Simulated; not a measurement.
# Eu2Ir2In8, BLYP: a self-consistent calculation at fixed positions

Program: an electronic-structure code (development build), plane waves with its own PAW datasets. The cell is strained, with displaced atoms. It was generated, and needn't be a real material.

## Input

Lengths are in Å, energies in eV and positions fractional. Keys for the starting density, mixing and convergence are left out.

```yaml
crystal:
  lattice:
    - [4.546148, 0.02849, 0.030292]
    - [2.219805, -8.446405, 0.020391]
    - [-0.04851, 0.004492, -7.312518]
  atoms:
    - { symbol: Eu, position: [0.383945, 0.246992, 0.761981] }
    - { symbol: Eu, position: [0.645419, 0.748141, 0.262738] }
    - { symbol: Ir, position: [0.714146, 0.565678, 0.72221] }
    - { symbol: Ir, position: [0.263915, 0.451019, 0.267428] }
    - { symbol: In, position: [0.189728, 0.618058, 0.97515] }
    - { symbol: In, position: [0.831699, 0.357011, 0.470023] }
    - { symbol: In, position: [0.782478, 0.379397, 0.058677] }
    - { symbol: In, position: [0.212103, 0.622022, 0.562554] }
    - { symbol: In, position: [0.57671, 0.85019, 0.730721] }
    - { symbol: In, position: [0.458015, 0.116241, 0.239291] }
    - { symbol: In, position: [0.989382, 0.002949, 0.991004] }
    - { symbol: In, position: [0.021586, 0.010477, 0.49069] }
kpoints:
  mp_grid: { grid: [4, 2, 3], shift: [0.0, 0.5, 0.0] }
magnetization:
  spin_polarized: false
scf:
  occupations: { method: fermi_dirac, width: 0.1388 }
  lower_state_search: "off"
hamiltonian:
  pseudopotentials: { kind: paw }
  xc: blyp
basis:
  ecutwfc: 420
```

## Result

- Free energy: -86396.9715 eV per cell, -7199.7476 eV per atom (its zero depends on the PAW datasets)
- Energy extrapolated to zero smearing: -86395.8012 eV per cell
- Valence electrons: 172
- k-points at the start of the run: 12
- Spin: not polarised

Electrons near each atom are the smooth valence density's integral over a sphere (radii in Å: Eu 1.40, Ir 1.40, In 1.40). The spheres may overlap, only waves up to 11 Å⁻¹ are summed, and the values aren't ionic charges.

| Atom | Electrons |
|---|---|
| Eu 1 | 14.75 |
| Eu 2 | 14.76 |
| Ir 3 | 16.23 |
| Ir 4 | 16.07 |
| In 5 | 11.64 |
| In 6 | 11.71 |
| In 7 | 11.60 |
| In 8 | 11.81 |
| In 9 | 11.68 |
| In 10 | 11.54 |
| In 11 | 11.48 |
| In 12 | 11.51 |

Long-wave Fourier components of the smooth valence density, as its integral over the cell times exp(-iG·r), in electrons:

| h k l | d, Å | Re | Im |
|---|---|---|---|
| 0 1 0 | 8.460 | -23.3 | 1.04 |
| 0 0 1 | 7.312 | -4.93 | -0.33 |
| 0 1 -1 | 5.536 | 8.78 | -1.28 |
| 0 1 1 | 5.528 | -4.25 | -2.86 |
| 1 0 0 | 4.404 | -6.98 | 2.15 |
| 1 1 0 | 4.376 | -4.54 | 0.10 |
| 0 2 0 | 4.230 | 11.7 | -5.05 |
| 1 0 -1 | 3.793 | 3.96 | 2.04 |
| 1 1 -1 | 3.777 | -5.84 | 5.65 |
| 1 0 1 | 3.752 | -4.67 | -3.13 |
| 1 1 1 | 3.733 | 8.77 | 8.66 |
| 0 2 -1 | 3.664 | -7.02 | 4.19 |
| 0 2 1 | 3.659 | 8.83 | -5.70 |
| 0 0 2 | 3.656 | -15.3 | -5.48 |

A later search on this cell and these settings reached a state 1.5 meV per atom lower, so the state above isn't the ground state.
